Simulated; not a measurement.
# Ti4Zr6Ga6, PBE: a self-consistent calculation at fixed positions

Program: an electronic-structure code (development build), plane waves with its own PAW datasets. The cell is strained, with displaced atoms. It was generated, and needn't be a real material.

## Input

Lengths are in Å, energies in eV and positions fractional. Keys for the starting density, mixing and convergence are left out.

```yaml
crystal:
  lattice:
    - [8.136204, -0.084044, 0.008298]
    - [-4.140886, 6.994058, -0.037586]
    - [0.005771, -0.026853, 5.630525]
  atoms:
    - { symbol: Ti, position: [0.339764, 0.691438, 0.988917] }
    - { symbol: Ti, position: [0.695351, 0.332939, 0.561035] }
    - { symbol: Ti, position: [0.658582, 0.348427, 0.013851] }
    - { symbol: Ti, position: [0.334821, 0.66692, 0.500712] }
    - { symbol: Zr, position: [0.23098, 0.015513, 0.269441] }
    - { symbol: Zr, position: [0.224184, 0.240496, 0.703813] }
    - { symbol: Zr, position: [0.042857, 0.283126, 0.252213] }
    - { symbol: Zr, position: [0.757439, 0.02733, 0.73501] }
    - { symbol: Zr, position: [0.721851, 0.74115, 0.198212] }
    - { symbol: Zr, position: [0.026435, 0.758292, 0.714571] }
    - { symbol: Ga, position: [0.634952, 0.029746, 0.232806] }
    - { symbol: Ga, position: [0.612741, 0.603478, 0.74051] }
    - { symbol: Ga, position: [0.056869, 0.626341, 0.273675] }
    - { symbol: Ga, position: [0.339558, 0.967637, 0.773515] }
    - { symbol: Ga, position: [0.412937, 0.402111, 0.257659] }
    - { symbol: Ga, position: [0.031205, 0.419687, 0.704626] }
kpoints:
  mp_grid: { grid: [3, 3, 3], shift: [0.0, 0.5, 0.5] }
magnetization:
  spin_polarized: false
scf:
  occupations: { method: fermi_dirac }
  lower_state_search: "off"
hamiltonian:
  pseudopotentials: { kind: paw }
  xc: pbe
basis:
  ecutwfc: 420
```

## Result

- Free energy: -57803.3004 eV per cell, -3612.7063 eV per atom (its zero depends on the PAW datasets)
- Energy extrapolated to zero smearing: -57803.0151 eV per cell
- Valence electrons: 198
- k-points at the start of the run: 14
- Spin: not polarised

Electrons near each atom are the smooth valence density's integral over a sphere (radii in Å: Ti 1.40, Zr 1.40, Ga 1.40). The spheres may overlap, only waves up to 11 Å⁻¹ are summed, and the values aren't ionic charges.

| Atom | Electrons |
|---|---|
| Ti 1 | 10.85 |
| Ti 2 | 10.82 |
| Ti 3 | 10.76 |
| Ti 4 | 10.94 |
| Zr 5 | 9.97 |
| Zr 6 | 10.00 |
| Zr 7 | 10.02 |
| Zr 8 | 9.90 |
| Zr 9 | 9.96 |
| Zr 10 | 10.19 |
| Ga 11 | 12.19 |
| Ga 12 | 12.20 |
| Ga 13 | 12.37 |
| Ga 14 | 12.54 |
| Ga 15 | 12.39 |
| Ga 16 | 12.49 |

Long-wave Fourier components of the smooth valence density, as its integral over the cell times exp(-iG·r), in electrons:

| h k l | d, Å | Re | Im |
|---|---|---|---|
| 1 -1 0 | 7.085 | -15.7 | 2.23 |
| 1 0 0 | 6.958 | -9.70 | -9.81 |
| 0 1 0 | 6.951 | -16.7 | 2.01 |
| 0 0 1 | 5.630 | -6.65 | 3.23 |
| 1 -1 1 | 4.422 | 6.82 | -6.10 |
| 0 1 -1 | 4.396 | 7.90 | 4.41 |
| 1 -1 -1 | 4.394 | -2.45 | 1.43 |
| 1 0 -1 | 4.384 | -9.55 | 2.35 |
| 1 0 1 | 4.370 | -11.5 | 9.60 |
| 0 1 1 | 4.355 | 3.10 | 4.48 |
| 2 -1 0 | 4.067 | -16.2 | 5.21 |
| 1 -2 0 | 4.063 | -8.11 | 1.95 |
| 1 1 0 | 3.991 | 3.04 | -1.84 |
| 2 -2 0 | 3.543 | 2.54 | -4.68 |

This state isn't known to be the ground state.
